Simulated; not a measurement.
# RuSc, HSE06: a self-consistent calculation at fixed positions

Program: an electronic-structure code (development build), plane waves with its own PAW datasets. The cell is a known structure type with other elements put in, then strained and with its atoms displaced. It was generated, and needn't be a real material.

## Input

Lengths are in Å, energies in eV and positions fractional. Keys for the starting density, mixing and convergence are left out.

```yaml
crystal:
  lattice:
    - [3.329614, -0.04277, -0.065749]
    - [-0.04277, 3.36822, -0.02399]
    - [-0.065749, -0.02399, 3.300236]
  atoms:
    - { symbol: Ru, position: [0.564149, 0.721402, 0.626845] }
    - { symbol: Sc, position: [0.04082, 0.157691, 0.033312] }
kpoints:
  mp_grid: { grid: [4, 4, 4], shift: [0, 0, 0] }
magnetization:
  spin_polarized: false
scf:
  occupations: { method: fermi_dirac }
hamiltonian:
  pseudopotentials: { kind: paw }
  xc: hse06
basis:
  ecutwfc: 420
```

## Result

The hybrid ran on the mesh above. Its free energy and density were then corrected to a 5×5×6 mesh, by adding the change that a PBE run showed between the two meshes.

- Free energy: -8017.2052 eV per cell, -4008.6026 eV per atom (its zero depends on the PAW datasets)
- Valence electrons: 27
- k-points at the start of the run: 36
- Spin: not polarised

Electrons near each atom are the smooth valence density's integral over a sphere (radii in Å: Ru 1.40, Sc 1.40). The spheres may overlap, only waves up to 11 Å⁻¹ are summed, and the values aren't ionic charges.

| Atom | Electrons |
|---|---|
| Ru 1 | 15.11 |
| Sc 2 | 9.65 |

Long-wave Fourier components of the smooth valence density, as its integral over the cell times exp(-iG·r), in electrons:

| h k l | d, Å | Re | Im |
|---|---|---|---|
| 0 1 0 | 3.367 | 1.90 | 4.80 |
| 1 0 0 | 3.327 | -3.14 | 2.45 |
| 0 0 1 | 3.298 | -0.68 | 6.16 |
| 1 -1 0 | 2.398 | 7.89 | 9.67 |
| 1 0 -1 | 2.390 | 12.0 | 2.65 |
| 0 1 -1 | 2.374 | 9.72 | -7.69 |
| 0 1 1 | 2.338 | -2.46 | -10.5 |
| 1 1 0 | 2.336 | -0.08 | -11.7 |
| 1 0 1 | 2.297 | 6.83 | -8.77 |
| 1 -1 -1 | 1.956 | 3.48 | -2.22 |
| 1 1 -1 | 1.942 | -0.99 | 1.24 |
| 1 -1 1 | 1.923 | -1.96 | 0.90 |
| 1 1 1 | 1.873 | 4.73 | -0.97 |
| 0 2 0 | 1.684 | -5.05 | -4.23 |

This state isn't known to be the ground state.
